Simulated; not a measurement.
# Cr2F6, r2SCAN with spin-orbit coupling: a self-consistent calculation at fixed positions

Program: an electronic-structure code (development build), plane waves with its own PAW datasets. The cell is strained, with displaced atoms. It was generated, and needn't be a real material.

## Input

Lengths are in Å, energies in eV and positions fractional. Keys for the starting density, mixing and convergence are left out.

```yaml
crystal:
  lattice:
    - [4.743676, 0.006438, -0.00907]
    - [-2.378566, 1.341329, 4.316536]
    - [-2.377413, -4.120286, 0.029972]
  atoms:
    - { symbol: Cr, position: [0.005265, 0.013622, 0.969536] }
    - { symbol: Cr, position: [0.995104, 0.528952, 0.471345] }
    - { symbol: F, position: [0.127614, 0.783196, 0.324916] }
    - { symbol: F, position: [0.898466, 0.773513, 0.612707] }
    - { symbol: F, position: [0.464578, 0.74676, 0.888784] }
    - { symbol: F, position: [0.820638, 0.225146, 0.73097] }
    - { symbol: F, position: [0.185953, 0.2567, 0.427401] }
    - { symbol: F, position: [0.493856, 0.222406, 0.144376] }
kpoints:
  mp_grid: { grid: [5, 4, 5], shift: [0.0, 0.0, 0.5] }
magnetization:
  noncollinear: true
  spin_orbit: true
scf:
  occupations: { method: fermi_dirac }
hamiltonian:
  pseudopotentials: { kind: paw_fr }
  xc: r2scan
basis:
  ecutwfc: 500
```

## Result

- Free energy: -11620.2435 eV per cell, -1452.5304 eV per atom (its zero depends on the PAW datasets)
- Energy extrapolated to zero smearing: -11620.0921 eV per cell
- Valence electrons: 70
- k-points at the start of the run: 51
- Spin: spinor wavefunctions, with every site's spin moment under 0.01 μB

Electrons near each atom are the smooth valence density's integral over a sphere (radii in Å: Cr 1.40, F 0.96). The spheres may overlap, only waves up to 11 Å⁻¹ are summed, and the values aren't ionic charges.

| Atom | Electrons |
|---|---|
| Cr 1 | 14.88 |
| Cr 2 | 16.34 |
| F 3 | 7.07 |
| F 4 | 6.87 |
| F 5 | 6.77 |
| F 6 | 6.80 |
| F 7 | 6.73 |
| F 8 | 6.86 |

Long-wave Fourier components of the smooth valence density, as its integral over the cell times exp(-iG·r), in electrons:

| h k l | d, Å | Re | Im |
|---|---|---|---|
| 0 1 0 | 4.320 | 3.99 | 0.92 |
| 0 0 1 | 3.938 | -5.17 | 1.24 |
| 1 0 -1 | 3.911 | -3.05 | -0.27 |
| 1 -1 0 | 3.911 | -0.33 | -4.90 |
| 1 -1 -1 | 3.489 | 24.7 | 4.15 |
| 1 0 0 | 3.473 | 22.0 | -2.36 |
| 0 1 -1 | 3.455 | 22.3 | -5.96 |
| 0 1 1 | 2.562 | 12.8 | 0.47 |
| 1 -2 0 | 2.540 | 12.1 | 2.42 |
| 1 1 -1 | 2.534 | 12.4 | -11.8 |
| 1 0 -2 | 2.378 | 1.99 | -10.2 |
| 1 -1 1 | 2.373 | -0.61 | 6.37 |
| 2 -1 -1 | 2.372 | 6.05 | 0.27 |
| 1 -2 -1 | 2.203 | 4.98 | -2.68 |

A later search on this cell and these settings reached a state 552 meV per atom lower, so the state above isn't the ground state.
